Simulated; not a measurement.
# NdF3Cs, PBE +U with spin-orbit coupling: a self-consistent calculation at fixed positions

Program: an electronic-structure code (development build), plane waves with its own PAW datasets. The cell is a known structure type with other elements put in, at an estimated volume, with no exact symmetry. It was generated, and needn't be a real material.

## Input

Lengths are in Å, energies in eV and positions fractional. Keys for the starting density, mixing and convergence are left out.

```yaml
crystal:
  lattice:
    - [5.0855969, 0.0, 0.0]
    - [0.0, 5.0855969, 0.0]
    - [0.0, 0.0, 5.0855969]
  atoms:
    - { symbol: Nd, position: [0.987507203, 0.004903804, 0.006987211] }
    - { symbol: F, position: [0.495361787, 0.013498906, 0.002946305] }
    - { symbol: F, position: [0.987040727, 0.497057895, 0.001455109] }
    - { symbol: F, position: [0.001586095, 0.989781923, 0.518666516] }
    - { symbol: Cs, position: [0.488625813, 0.512078199, 0.502843802] }
kpoints:
  mp_grid: { grid: [4, 4, 4], shift: [0.0, 0.0, 0.0] }
magnetization:
  noncollinear: true
  spin_orbit: true
scf:
  occupations: { method: fermi_dirac }
hamiltonian:
  pseudopotentials: { kind: paw_fr }
  xc: pbe
  hubbard:
    projectors: all-electron-ortho-atomic
    sites: [{ species: Nd, l: f, u_eff: 5.26 }]
basis:
  ecutwfc: 420
```

## Result

- Free energy: -15442.9152 eV per cell, -3088.5830 eV per atom (its zero depends on the PAW datasets)
- Energy extrapolated to zero smearing: -15442.8910 eV per cell
- Valence electrons: 44
- k-points at the start of the run: 36
- Spin: spinor wavefunctions, with every site's spin moment under 0.01 μB

Electrons near each atom are the smooth valence density's integral over a sphere (radii in Å: Nd 1.40, F 0.96, Cs 1.40). The spheres may overlap, only waves up to 11 Å⁻¹ are summed, and the values aren't ionic charges.

| Atom | Electrons |
|---|---|
| Nd 1 | 11.59 |
| F 2 | 6.67 |
| F 3 | 6.67 |
| F 4 | 6.67 |
| Cs 5 | 6.66 |

Eigenvalues of the Hubbard occupation matrices (spin and orbital together):

- Nd 1 4f: 0.00 0.00 0.00 0.00 0.01 0.01 0.01 0.01 0.01 0.01 0.95 0.95 0.99 0.99

Long-wave Fourier components of the smooth valence density, as its integral over the cell times exp(-iG·r), in electrons:

| h k l | d, Å | Re | Im |
|---|---|---|---|
| 0 0 1 | 5.086 | 11.1 | 0.25 |
| 0 1 0 | 5.086 | 11.1 | -0.13 |
| 1 0 0 | 5.086 | 11.1 | 0.67 |
| 0 1 1 | 3.596 | 6.13 | -1.36 |
| 0 1 -1 | 3.596 | 6.26 | -1.79 |
| 1 0 1 | 3.596 | 6.21 | 1.64 |
| 1 0 -1 | 3.596 | 6.13 | 0.98 |
| 1 1 0 | 3.596 | 6.21 | 0.43 |
| 1 -1 0 | 3.596 | 6.13 | -0.04 |
| 1 1 1 | 2.936 | -12.6 | 0.34 |
| 1 1 -1 | 2.936 | -12.6 | -0.75 |
| 1 -1 1 | 2.936 | -12.5 | 0.28 |
| 1 -1 -1 | 2.936 | -12.7 | -0.81 |
| 0 0 2 | 2.543 | 22.3 | -2.01 |

A later search on this cell and these settings reached a state 500 meV per atom lower, so the state above isn't the ground state. An open f shell has many self-consistent states, and a run often ends in a higher one.
